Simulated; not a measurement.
# TmSn6Nb6, r2SCAN: a self-consistent calculation at fixed positions

Program: an electronic-structure code (development build), plane waves with its own PAW datasets. The cell is a known structure type with other elements put in, at an estimated volume. It was generated, and needn't be a real material.

## Input

Lengths are in Å, energies in eV and positions fractional. Keys for the starting density, mixing and convergence are left out.

```yaml
crystal:
  lattice:
    - [5.737875, 0.0, 0.0]
    - [-2.868937, 4.969149, 0.0]
    - [0.0, 0.0, 9.493819]
  atoms:
    - { symbol: Tm, position: [0.0, 0.0, 0.0] }
    - { symbol: Sn, position: [0.3333, 0.6667, 0.5] }
    - { symbol: Sn, position: [0.6666, 0.3333, 0.5] }
    - { symbol: Sn, position: [0.3333, 0.6667, 0.0] }
    - { symbol: Sn, position: [0.6666, 0.3333, 0.0] }
    - { symbol: Sn, position: [0.0, 0.0, 0.33003] }
    - { symbol: Sn, position: [0.0, 0.0, 0.66997] }
    - { symbol: Nb, position: [0.0, 0.5, 0.24932] }
    - { symbol: Nb, position: [0.5, 0.0, 0.24932] }
    - { symbol: Nb, position: [0.5, 0.5, 0.24932] }
    - { symbol: Nb, position: [0.5, 0.0, 0.75068] }
    - { symbol: Nb, position: [0.0, 0.5, 0.75068] }
    - { symbol: Nb, position: [0.5, 0.5, 0.75068] }
kpoints:
  mp_grid: { grid: [4, 4, 2], shift: [0.0, 0.0, 0.5] }
magnetization:
  spin_polarized: false
scf:
  occupations: { method: fermi_dirac, width: 0.1033 }
hamiltonian:
  pseudopotentials: { kind: paw }
  xc: r2scan
basis:
  ecutwfc: 500
```

## Result

- Free energy: -76539.6429 eV per cell, -5887.6648 eV per atom (its zero depends on the PAW datasets)
- Energy extrapolated to zero smearing: -76539.3951 eV per cell
- Valence electrons: 185
- k-points at the start of the run: 16 (the crystal's symmetry wasn't imposed)
- Spin: not polarised

Electrons near each atom are the smooth valence density's integral over a sphere (radii in Å: Tm 1.40, Sn 1.40, Nb 1.40). The spheres may overlap, only waves up to 11 Å⁻¹ are summed, and the values aren't ionic charges.

| Atom | Electrons |
|---|---|
| Tm 1 | 20.81 |
| Sn 2 | 12.45 |
| Sn 3 | 12.45 |
| Sn 4 | 12.54 |
| Sn 5 | 12.54 |
| Sn 6 | 12.41 |
| Sn 7 | 12.41 |
| Nb 8 | 11.42 |
| Nb 9 | 11.42 |
| Nb 10 | 11.42 |
| Nb 11 | 11.42 |
| Nb 12 | 11.42 |
| Nb 13 | 11.42 |

Long-wave Fourier components of the smooth valence density, as its integral over the cell times exp(-iG·r), in electrons:

| h k l | d, Å | Re | Im |
|---|---|---|---|
| 0 0 1 | 9.494 | 9.59 | 0.00 |
| 0 1 0 | 4.969 | -0.49 | 0.00 |
| 1 0 0 | 4.969 | -0.51 | -0.01 |
| 1 -1 0 | 4.969 | -0.51 | -0.01 |
| 0 0 2 | 4.747 | -7.67 | 0.00 |
| 0 1 1 | 4.403 | 8.47 | 0.00 |
| 0 1 -1 | 4.403 | 8.47 | 0.00 |
| 1 0 1 | 4.403 | 8.47 | 0.00 |
| 1 0 -1 | 4.403 | 8.47 | 0.00 |
| 1 -1 1 | 4.403 | 8.47 | 0.00 |
| 1 -1 -1 | 4.403 | 8.47 | 0.00 |
| 0 1 2 | 3.433 | 4.56 | 0.00 |
| 0 1 -2 | 3.433 | 4.56 | 0.00 |
| 1 0 2 | 3.432 | 4.55 | -0.01 |

This state isn't known to be the ground state.
